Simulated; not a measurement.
# Ba2BiYO6, a composed functional: a self-consistent calculation at fixed positions

Program: an electronic-structure code (development build), plane waves with its own PAW datasets. The cell is a slab in vacuum. It was generated, and needn't be a real material.

## Input

Lengths are in Å, energies in eV and positions fractional. Keys for the starting density, mixing and convergence are left out.

```yaml
crystal:
  lattice:
    - [5.887799, 0.0, 0.0]
    - [2.849346, -5.222762, 0.0]
    - [0.0, 0.0, 20.73772168]
  atoms:
    - { symbol: Ba, position: [0.293115, 0.292209, 0.41133203] }
    - { symbol: Ba, position: [0.971789, 0.947812, 0.52909179] }
    - { symbol: Bi, position: [0.333513, 0.278623, 0.59011891] }
    - { symbol: "Y", position: [0.62184, 0.636425, 0.47210028] }
    - { symbol: O, position: [0.481442, 0.443378, 0.53449924] }
    - { symbol: O, position: [0.300558, 0.771007, 0.40988109] }
    - { symbol: O, position: [0.796513, 0.789328, 0.41183458] }
    - { symbol: O, position: [0.976658, 0.458276, 0.53133451] }
    - { symbol: O, position: [0.797885, 0.29354, 0.40988429] }
    - { symbol: O, position: [0.472699, 0.96138, 0.53120587] }
kpoints:
  mp_grid: { grid: [4, 4, 1], shift: [0.5, 0.0, 0.0] }
magnetization:
  spin_polarized: false
scf:
  occupations: { method: fermi_dirac }
  lower_state_search: "off"
hamiltonian:
  pseudopotentials: { kind: paw }
  xc: { exchange: r2scan, correlation: pbe }
efield:
  axis: 3
  dipole_correction: true
basis:
  ecutwfc: 500
```

## Result

- Free energy: -31610.8530 eV per cell, -3161.0853 eV per atom (its zero depends on the PAW datasets)
- Energy extrapolated to zero smearing: -31610.7142 eV per cell
- Valence electrons: 82
- k-points at the start of the run: 8
- Spin: not polarised

Electrons near each atom are the smooth valence density's integral over a sphere (radii in Å: Ba 1.40, Bi 1.40, Y 1.40, O 0.95). The spheres may overlap, only waves up to 11 Å⁻¹ are summed, and the values aren't ionic charges.

| Atom | Electrons |
|---|---|
| Ba 1 | 7.30 |
| Ba 2 | 7.32 |
| Bi 3 | 13.06 |
| Y 4 | 9.48 |
| O 5 | 5.78 |
| O 6 | 5.51 |
| O 7 | 5.50 |
| O 8 | 5.66 |
| O 9 | 5.47 |
| O 10 | 5.76 |

Long-wave Fourier components of the smooth valence density, as the integral over the cell of the density times exp(-iG·r), in electrons:

| h k l | d, Å | Re | Im |
|---|---|---|---|
| 0 0 1 | 20.738 | -73.6 | -3.45 |
| 0 0 2 | 10.369 | 51.8 | 4.84 |
| 0 0 3 | 6.913 | -24.5 | -2.95 |
| 0 1 0 | 5.223 | -7.66 | -5.82 |
| 0 0 4 | 5.184 | 0.67 | -2.02 |
| 1 0 0 | 5.169 | -11.0 | -4.75 |
| 1 1 0 | 5.089 | -9.40 | 1.13 |
| 0 1 1 | 5.065 | 14.0 | 4.19 |
| 0 1 -1 | 5.065 | 0.02 | 3.72 |
| 1 0 1 | 5.015 | 15.8 | 0.96 |
| 1 0 -1 | 5.015 | 3.94 | 5.24 |
| 1 1 1 | 4.943 | 2.69 | -4.50 |
| 1 1 -1 | 4.943 | 13.2 | 4.57 |
| 0 1 2 | 4.665 | -17.1 | 0.18 |

This state isn't known to be the ground state.
